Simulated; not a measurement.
# Hg2Cl4Sn, PBE with spin-orbit coupling: a self-consistent calculation at fixed positions

Program: an electronic-structure code (development build), plane waves with its own PAW datasets. The cell is a known structure type with other elements put in, at an estimated volume. It was generated, and needn't be a real material.

## Input

Lengths are in Å, energies in eV and positions fractional. Keys for the starting density, mixing and convergence are left out.

```yaml
crystal:
  lattice:
    - [0.0, 5.762756, 0.0]
    - [5.762756, 0.0, 0.0]
    - [2.881378, 2.881378, -5.764252]
  atoms:
    - { symbol: Hg, position: [0.5, 0.5, 0.0] }
    - { symbol: Hg, position: [0.25, 0.75, 0.5] }
    - { symbol: Cl, position: [0.876, 0.3123, 0.7792] }
    - { symbol: Cl, position: [0.6877, 0.6552, 0.2208] }
    - { symbol: Cl, position: [0.3448, 0.9085, 0.7792] }
    - { symbol: Cl, position: [0.0915, 0.124, 0.2208] }
    - { symbol: Sn, position: [0.75, 0.25, 0.5] }
kpoints:
  mp_grid: { grid: [4, 4, 3], shift: [0.0, 0.0, 0.5] }
magnetization:
  noncollinear: true
  spin_orbit: true
scf:
  occupations: { method: fermi_dirac, width: 0.0188 }
hamiltonian:
  pseudopotentials: { kind: paw_fr }
  xc: pbe
basis:
  ecutwfc: 420
```

## Result

- Free energy: -38053.7631 eV per cell, -5436.2519 eV per atom (its zero depends on the PAW datasets)
- Energy extrapolated to zero smearing: -38053.7610 eV per cell
- Valence electrons: 82
- k-points at the start of the run: 26
- Spin: spinor wavefunctions, with every site's spin moment under 0.01 μB

Electrons near each atom are the smooth valence density's integral over a sphere (radii in Å: Hg 1.40, Cl 1.28, Sn 1.40). The spheres may overlap, only waves up to 11 Å⁻¹ are summed, and the values aren't ionic charges.

| Atom | Electrons |
|---|---|
| Hg 1 | 18.50 |
| Hg 2 | 18.54 |
| Cl 3 | 6.23 |
| Cl 4 | 6.23 |
| Cl 5 | 6.23 |
| Cl 6 | 6.23 |
| Sn 7 | 12.23 |

Long-wave Fourier components of the smooth valence density, as its integral over the cell times exp(-iG·r), in electrons:

| h k l | d, Å | Re | Im |
|---|---|---|---|
| 0 0 1 | 5.764 | -7.36 | 0.00 |
| 0 1 0 | 5.155 | -13.3 | 4.24 |
| 0 1 1 | 5.155 | -13.3 | -4.24 |
| 1 0 0 | 5.155 | -13.3 | -4.24 |
| 1 0 1 | 5.155 | -13.3 | 4.24 |
| 1 1 1 | 4.075 | -9.51 | 0.00 |
| 1 -1 0 | 4.075 | -9.51 | 0.00 |
| 1 1 0 | 3.327 | 36.0 | -15.0 |
| 1 1 2 | 3.327 | 36.0 | 15.0 |
| 1 -1 1 | 3.327 | 36.0 | -15.0 |
| 1 -1 -1 | 3.327 | 36.0 | 15.0 |
| 0 1 2 | 3.197 | -14.5 | 5.98 |
| 0 1 -1 | 3.197 | -14.5 | -5.98 |
| 1 0 2 | 3.197 | -14.5 | -5.98 |

This state isn't known to be the ground state.
